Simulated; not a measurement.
# Ti4, HSE06: a self-consistent calculation at fixed positions

Program: an electronic-structure code (development build), plane waves with its own PAW datasets. The cell is a known structure type with other elements put in, then strained and with its atoms displaced. It was generated, and needn't be a real material.

## Input

Lengths are in Å, energies in eV and positions fractional. Keys for the starting density, mixing and convergence are left out.

```yaml
crystal:
  lattice:
    - [1.354804, 2.429696, 0.076814]
    - [-1.402853, 2.457437, 0.072259]
    - [0.014752, 0.278715, 9.200965]
  atoms:
    - { symbol: Ti, position: [0.062273, 0.993596, 0.999077], spin: 1.0 }
    - { symbol: Ti, position: [0.030724, 0.056465, 0.485394], spin: -1.0 }
    - { symbol: Ti, position: [0.32886, 0.352195, 0.762656], spin: 1.0 }
    - { symbol: Ti, position: [0.706967, 0.580557, 0.236425], spin: -1.0 }
kpoints:
  mp_grid: { grid: [7, 7, 2], shift: [0, 0, 0] }
magnetization:
  spin_polarized: true
scf:
  occupations: { method: fermi_dirac }
hamiltonian:
  pseudopotentials: { kind: paw }
  xc: hse06
basis:
  ecutwfc: 420
```

## Result

- Free energy: -9995.1064 eV per cell, -2498.7766 eV per atom (its zero depends on the PAW datasets)
- Energy extrapolated to zero smearing: -9995.0576 eV per cell
- Valence electrons: 48
- k-points at the start of the run: 50
- Spin: collinear
- Total spin moment of the cell: about -1.0 μB

Electrons near each atom are the smooth valence density's integral over a sphere (radii in Å: Ti 1.40). The spheres may overlap, only waves up to 11 Å⁻¹ are summed, and the values aren't ionic charges. The spin moments are the program's own, from other spheres that don't overlap.

| Atom | Electrons | Spin moment, μB |
|---|---|---|
| Ti 1 | 11.26 | -0.15 |
| Ti 2 | 11.06 | -0.69 |
| Ti 3 | 11.11 | 0.19 |
| Ti 4 | 11.21 | 0.00 |

Long-wave Fourier components of the smooth valence density, as its integral over the cell times exp(-iG·r), in electrons:

| h k l | d, Å | Re | Im |
|---|---|---|---|
| 0 0 1 | 9.188 | 1.91 | -0.97 |
| 0 0 2 | 4.594 | 0.11 | 1.76 |
| 0 0 3 | 3.063 | -3.36 | -1.93 |
| 1 1 0 | 2.440 | 6.85 | -5.55 |
| 0 1 0 | 2.421 | 2.77 | -3.66 |
| 1 1 1 | 2.394 | -11.0 | -0.52 |
| 1 0 0 | 2.380 | 6.81 | -2.85 |
| 0 1 1 | 2.357 | 6.92 | 3.20 |
| 0 1 -1 | 2.326 | -7.47 | 0.94 |
| 1 1 -1 | 2.323 | 11.1 | 2.41 |
| 1 0 1 | 2.323 | 9.72 | -2.66 |
| 0 0 4 | 2.297 | 21.4 | 2.27 |
| 1 0 -1 | 2.286 | -10.8 | 0.63 |
| 1 1 2 | 2.211 | 11.8 | -3.50 |

This state isn't known to be the ground state.
